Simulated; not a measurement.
# Tl6I2Ge2, PBE: a self-consistent calculation at fixed positions

Program: an electronic-structure code (development build), plane waves with its own PAW datasets. The cell is a known structure type with other elements put in, then strained and with its atoms displaced. It was generated, and needn't be a real material.

## Input

Lengths are in Å, energies in eV and positions fractional. Keys for the starting density, mixing and convergence are left out.

```yaml
crystal:
  lattice:
    - [3.650051, 6.327924, 0.003621]
    - [-3.655899, 6.331301, 0.000157]
    - [0.003083, 0.001941, 6.50504]
  atoms:
    - { symbol: Tl, position: [0.133549, 0.181449, 0.234023] }
    - { symbol: Tl, position: [0.824973, 0.3152, 0.718981] }
    - { symbol: Tl, position: [0.703473, 0.17063, 0.239494] }
    - { symbol: Tl, position: [0.818879, 0.835327, 0.753914] }
    - { symbol: Tl, position: [0.163639, 0.69725, 0.266227] }
    - { symbol: Tl, position: [0.329737, 0.869845, 0.744974] }
    - { symbol: I, position: [0.685332, 0.621229, 0.263511] }
    - { symbol: I, position: [0.347991, 0.327953, 0.755649] }
    - { symbol: Ge, position: [0.983662, 0.032733, 0.996014] }
    - { symbol: Ge, position: [0.987903, 0.00787, 0.499574] }
kpoints:
  mp_grid: { grid: [3, 3, 3], shift: [0.0, 0.0, 0.5] }
magnetization:
  spin_polarized: false
scf:
  occupations: { method: fermi_dirac, width: 0.1148 }
  lower_state_search: "off"
hamiltonian:
  pseudopotentials: { kind: paw }
  xc: pbe
basis:
  ecutwfc: 420
```

## Result

- Free energy: -92276.1252 eV per cell, -9227.6125 eV per atom (its zero depends on the PAW datasets)
- Energy extrapolated to zero smearing: -92276.0063 eV per cell
- Valence electrons: 140
- k-points at the start of the run: 14
- Spin: not polarised

Electrons near each atom are the smooth valence density's integral over a sphere (radii in Å: Tl 1.40, I 1.40, Ge 1.40). The spheres may overlap, only waves up to 11 Å⁻¹ are summed, and the values aren't ionic charges.

| Atom | Electrons |
|---|---|
| Tl 1 | 11.42 |
| Tl 2 | 11.44 |
| Tl 3 | 11.50 |
| Tl 4 | 11.27 |
| Tl 5 | 11.35 |
| Tl 6 | 11.30 |
| I 7 | 15.07 |
| I 8 | 15.05 |
| Ge 9 | 13.40 |
| Ge 10 | 13.45 |

Long-wave Fourier components of the smooth valence density, as its integral over the cell times exp(-iG·r), in electrons:

| h k l | d, Å | Re | Im |
|---|---|---|---|
| 0 0 1 | 6.505 | -2.24 | 0.26 |
| 0 1 0 | 6.330 | 22.2 | -7.99 |
| 1 1 0 | 6.330 | 27.9 | -5.29 |
| 1 0 0 | 6.325 | 24.8 | 6.82 |
| 0 1 -1 | 4.538 | -4.17 | -9.45 |
| 1 1 1 | 4.538 | -12.2 | -5.89 |
| 1 0 1 | 4.537 | 7.62 | -8.57 |
| 0 1 1 | 4.535 | 8.17 | 2.16 |
| 1 1 -1 | 4.535 | 8.53 | 7.28 |
| 1 0 -1 | 4.532 | -8.62 | 5.47 |
| 1 2 0 | 3.655 | 26.7 | -4.48 |
| 1 -1 0 | 3.653 | 27.2 | 0.22 |
| 2 1 0 | 3.653 | 29.7 | 1.82 |
| 0 0 2 | 3.252 | -44.9 | -0.73 |

This state isn't known to be the ground state.
